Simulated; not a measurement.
# Ni2Cl2O2, B3LYP: a self-consistent calculation at fixed positions

Program: an electronic-structure code (development build), plane waves with its own PAW datasets. The cell is a known structure type with other elements put in, then strained and with its atoms displaced. It was generated, and needn't be a real material.

## Input

Lengths are in Å, energies in eV and positions fractional. Keys for the starting density, mixing and convergence are left out.

```yaml
crystal:
  lattice:
    - [3.798438, -0.003064, 0.0061]
    - [-0.00625, 7.758539, 0.002658]
    - [0.005368, 0.001147, 3.346954]
  atoms:
    - { symbol: Ni, position: [0.994204, 0.097621, 0.496391], spin: 2.0 }
    - { symbol: Ni, position: [0.504219, 0.901152, 0.001738], spin: 2.0 }
    - { symbol: Cl, position: [0.006798, 0.316013, 0.005055], spin: 0.0 }
    - { symbol: Cl, position: [0.486493, 0.690665, 0.487066], spin: 0.0 }
    - { symbol: O, position: [0.011993, 0.916296, 0.997489], spin: 0.0 }
    - { symbol: O, position: [0.505345, 0.085617, 0.515818], spin: 0.0 }
kpoints:
  mp_grid: { grid: [5, 3, 5], shift: [0, 0, 0] }
magnetization:
  spin_polarized: true
scf:
  occupations: { method: fermi_dirac }
hamiltonian:
  pseudopotentials: { kind: paw }
  xc: b3lyp
basis:
  ecutwfc: 420
```

## Result

- Free energy: -14998.6594 eV per cell, -2499.7766 eV per atom (its zero depends on the PAW datasets)
- Energy extrapolated to zero smearing: -14998.6523 eV per cell
- Valence electrons: 62
- k-points at the start of the run: 38
- Spin: collinear
- Total spin moment of the cell: about 2.0 μB

Electrons near each atom are the smooth valence density's integral over a sphere (radii in Å: Ni 1.38, Cl 1.28, O 0.95). The spheres may overlap, only waves up to 11 Å⁻¹ are summed, and the values aren't ionic charges. The spin moments are the program's own, from other spheres that don't overlap.

| Atom | Electrons | Spin moment, μB |
|---|---|---|
| Ni 1 | 17.69 | 1.10 |
| Ni 2 | 17.73 | 1.09 |
| Cl 3 | 6.14 | -0.06 |
| Cl 4 | 6.16 | -0.04 |
| O 5 | 5.65 | -0.07 |
| O 6 | 5.64 | -0.09 |

Long-wave Fourier components of the smooth valence density, as its integral over the cell times exp(-iG·r), in electrons:

| h k l | d, Å | Re | Im |
|---|---|---|---|
| 0 1 0 | 7.758 | 32.7 | 0.14 |
| 0 2 0 | 3.879 | 8.03 | 0.30 |
| 1 0 0 | 3.798 | -0.01 | 0.15 |
| 1 -1 0 | 3.414 | -0.58 | 19.6 |
| 1 1 0 | 3.409 | 0.42 | -18.1 |
| 0 0 1 | 3.347 | 0.04 | -0.39 |
| 0 1 1 | 3.074 | 0.12 | 13.7 |
| 0 1 -1 | 3.072 | -0.43 | 13.3 |
| 1 -2 0 | 2.716 | 0.00 | 13.3 |
| 1 2 0 | 2.712 | 0.88 | -12.4 |
| 0 3 0 | 2.586 | -2.11 | -0.39 |
| 0 2 1 | 2.535 | 0.13 | 34.0 |
| 0 2 -1 | 2.533 | 0.00 | 33.4 |
| 1 0 1 | 2.515 | -11.6 | -0.79 |

This state isn't known to be the ground state.
